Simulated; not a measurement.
# Ni, r2SCANh: a self-consistent calculation at fixed positions

Program: an electronic-structure code (development build), plane waves with its own PAW datasets. The cell is a known structure type with other elements put in, then strained and with its atoms displaced. It was generated, and needn't be a real material.

## Input

Lengths are in Å, energies in eV and positions fractional. Keys for the starting density, mixing and convergence are left out.

```yaml
crystal:
  lattice:
    - [0.028492, 1.752307, 1.702609]
    - [1.711529, 0.034764, 1.696337]
    - [1.759563, 1.794069, -0.01327]
  atoms:
    - { symbol: Ni, position: [0.021337, 0.99292, 0.931198], spin: 2.0 }
kpoints:
  mp_grid: { grid: [6, 6, 5], shift: [0, 0, 0] }
magnetization:
  spin_polarized: true
scf:
  occupations: { method: fermi_dirac }
hamiltonian:
  pseudopotentials: { kind: paw }
  xc: r2scanh
basis:
  ecutwfc: 500
```

## Result

The hybrid ran on the mesh above. Its free energy and density were then corrected to a 9×9×9 mesh, by adding the change that an r2SCAN run showed between the two meshes.

- Free energy: -5844.0149 eV per cell, -5844.0149 eV per atom (its zero depends on the PAW datasets)
- Valence electrons: 18
- k-points at the start of the run: 92
- Spin: collinear
- Total spin moment of the cell: about 0.7 μB

Electrons near each atom are the smooth valence density's integral over a sphere (radii in Å: Ni 1.38). The spheres may overlap, only waves up to 11 Å⁻¹ are summed, and the values aren't ionic charges. The spin moments are the program's own, from other spheres that don't overlap.

| Atom | Electrons | Spin moment, μB |
|---|---|---|
| Ni 1 | 18.16 | 0.85 |

Long-wave Fourier components of the smooth valence density, as its integral over the cell times exp(-iG·r), in electrons:

| h k l | d, Å | Re | Im |
|---|---|---|---|
| 0 0 1 | 2.034 | 9.63 | 4.44 |
| 1 1 1 | 2.013 | 9.91 | 3.54 |
| 1 0 0 | 1.970 | 10.2 | -1.38 |
| 0 1 0 | 1.960 | 10.3 | 0.46 |
| 1 0 1 | 1.754 | 8.89 | 2.73 |
| 0 1 1 | 1.720 | 8.10 | 4.18 |
| 1 1 0 | 1.706 | 9.02 | -0.81 |
| 1 1 2 | 1.256 | 4.35 | 4.26 |
| 0 1 -1 | 1.225 | 5.40 | -2.21 |
| 2 1 1 | 1.221 | 5.69 | 1.21 |
| 1 0 -1 | 1.218 | 4.87 | -3.10 |
| 1 2 1 | 1.204 | 5.26 | 2.15 |
| 1 -1 0 | 1.202 | 5.57 | -1.00 |
| 1 0 2 | 1.069 | 3.35 | 3.00 |

This state isn't known to be the ground state.
